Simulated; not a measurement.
# Rh3SbB2, PBE: a self-consistent calculation at fixed positions

Program: an electronic-structure code (development build), plane waves with its own PAW datasets. The cell is a crystal's, with a point defect. It was generated, and needn't be a real material.

## Input

Lengths are in Å, energies in eV and positions fractional. Keys for the starting density, mixing and convergence are left out.

```yaml
crystal:
  lattice:
    - [5.401378, 0.005886, -0.117373]
    - [-2.695591, 4.699365, -0.032375]
    - [-0.061721, -0.055293, 2.867131]
  atoms:
    - { symbol: Rh, position: [0.469951, 0.000594, 0.018817] }
    - { symbol: Rh, position: [0.470173, 0.479675, 0.93193] }
    - { symbol: Rh, position: [0.037556, 0.525926, 0.060754] }
    - { symbol: Sb, position: [0.011184, 0.974473, 0.59661] }
    - { symbol: B, position: [0.360038, 0.673256, 0.493618] }
    - { symbol: B, position: [0.699016, 0.359711, 0.45427] }
kpoints:
  mp_grid: { grid: [4, 4, 6], shift: [0.0, 0.5, 0.0] }
magnetization:
  spin_polarized: false
scf:
  occupations: { method: fermi_dirac }
  lower_state_search: "off"
hamiltonian:
  pseudopotentials: { kind: paw }
  xc: pbe
basis:
  ecutwfc: 420
```

## Result

- Free energy: -26004.1592 eV per cell, -4334.0265 eV per atom (its zero depends on the PAW datasets)
- Energy extrapolated to zero smearing: -26004.1151 eV per cell
- Valence electrons: 72
- k-points at the start of the run: 48
- Spin: not polarised

Electrons near each atom are the smooth valence density's integral over a sphere (radii in Å: Rh 1.40, Sb 1.40, B 1.15). The spheres may overlap, only waves up to 11 Å⁻¹ are summed, and the values aren't ionic charges.

| Atom | Electrons |
|---|---|
| Rh 1 | 16.86 |
| Rh 2 | 16.96 |
| Rh 3 | 17.03 |
| Sb 4 | 13.20 |
| B 5 | 3.71 |
| B 6 | 3.16 |

Long-wave Fourier components of the smooth valence density, as its integral over the cell times exp(-iG·r), in electrons:

| h k l | d, Å | Re | Im |
|---|---|---|---|
| 0 1 0 | 4.700 | -4.42 | 2.56 |
| 1 0 0 | 4.683 | -4.18 | -8.89 |
| 1 -1 0 | 4.679 | -4.22 | -3.28 |
| 0 0 1 | 2.864 | 19.7 | 3.59 |
| 1 1 0 | 2.711 | 0.91 | 5.11 |
| 1 -2 0 | 2.709 | 0.14 | -3.42 |
| 2 -1 0 | 2.699 | 0.17 | 1.20 |
| 1 0 -1 | 2.507 | -14.2 | -3.28 |
| 0 1 -1 | 2.488 | -12.5 | -3.78 |
| 1 -1 -1 | 2.462 | -14.3 | -11.7 |
| 1 -1 1 | 2.423 | -13.0 | 12.7 |
| 0 1 1 | 2.405 | -11.7 | 2.03 |
| 1 0 1 | 2.384 | -13.0 | -6.05 |
| 0 2 0 | 2.350 | 30.4 | 1.66 |

This state isn't known to be the ground state.
